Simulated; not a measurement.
# Ir2B2Ba, r2SCAN: a self-consistent calculation at fixed positions

Program: an electronic-structure code (development build), plane waves with its own PAW datasets. The cell is strained, with displaced atoms. It was generated, and needn't be a real material.

## Input

Lengths are in Å, energies in eV and positions fractional. Keys for the starting density, mixing and convergence are left out.

```yaml
crystal:
  lattice:
    - [-0.053822, 3.899815, -0.007736]
    - [3.98735, -0.053822, 0.018383]
    - [1.940119, 1.934209, -5.640047]
  atoms:
    - { symbol: Ir, position: [0.748167, 0.234199, 0.513371] }
    - { symbol: Ir, position: [0.242564, 0.744354, 0.50669] }
    - { symbol: B, position: [0.387999, 0.351891, 0.247116] }
    - { symbol: B, position: [0.61353, 0.64241, 0.757388] }
    - { symbol: Ba, position: [0.056299, 0.976725, 0.001134] }
kpoints:
  mp_grid: { grid: [5, 5, 3], shift: [0.5, 0.0, 0.0] }
magnetization:
  spin_polarized: false
scf:
  occupations: { method: fermi_dirac }
  lower_state_search: "off"
hamiltonian:
  pseudopotentials: { kind: paw }
  xc: r2scan
basis:
  ecutwfc: 500
```

## Result

- Free energy: -30174.1995 eV per cell, -6034.8399 eV per atom (its zero depends on the PAW datasets)
- Energy extrapolated to zero smearing: -30174.1476 eV per cell
- Valence electrons: 50
- k-points at the start of the run: 38
- Spin: not polarised

Electrons near each atom are the smooth valence density's integral over a sphere (radii in Å: Ir 1.40, B 1.15, Ba 1.40). The spheres may overlap, only waves up to 11 Å⁻¹ are summed, and the values aren't ionic charges.

| Atom | Electrons |
|---|---|
| Ir 1 | 15.91 |
| Ir 2 | 15.91 |
| B 3 | 2.40 |
| B 4 | 2.48 |
| Ba 5 | 7.46 |

Long-wave Fourier components of the smooth valence density, as its integral over the cell times exp(-iG·r), in electrons:

| h k l | d, Å | Re | Im |
|---|---|---|---|
| 0 0 1 | 5.645 | -21.7 | 1.78 |
| 0 1 0 | 3.770 | 3.41 | 0.73 |
| 0 1 1 | 3.748 | 1.64 | 0.66 |
| 1 0 1 | 3.689 | 1.17 | -1.62 |
| 1 0 0 | 3.681 | 2.20 | -1.63 |
| 1 -1 0 | 2.826 | -13.7 | -0.79 |
| 0 0 2 | 2.823 | 19.0 | -2.33 |
| 1 1 1 | 2.750 | -13.1 | -1.22 |
| 0 1 -1 | 2.749 | 3.51 | 0.37 |
| 0 1 2 | 2.724 | 3.74 | 0.35 |
| 1 0 2 | 2.713 | 5.13 | -1.15 |
| 1 0 -1 | 2.703 | 3.92 | -0.90 |
| 1 -1 1 | 2.537 | 18.1 | -2.79 |
| 1 -1 -1 | 2.518 | 18.8 | -0.69 |

This state isn't known to be the ground state.
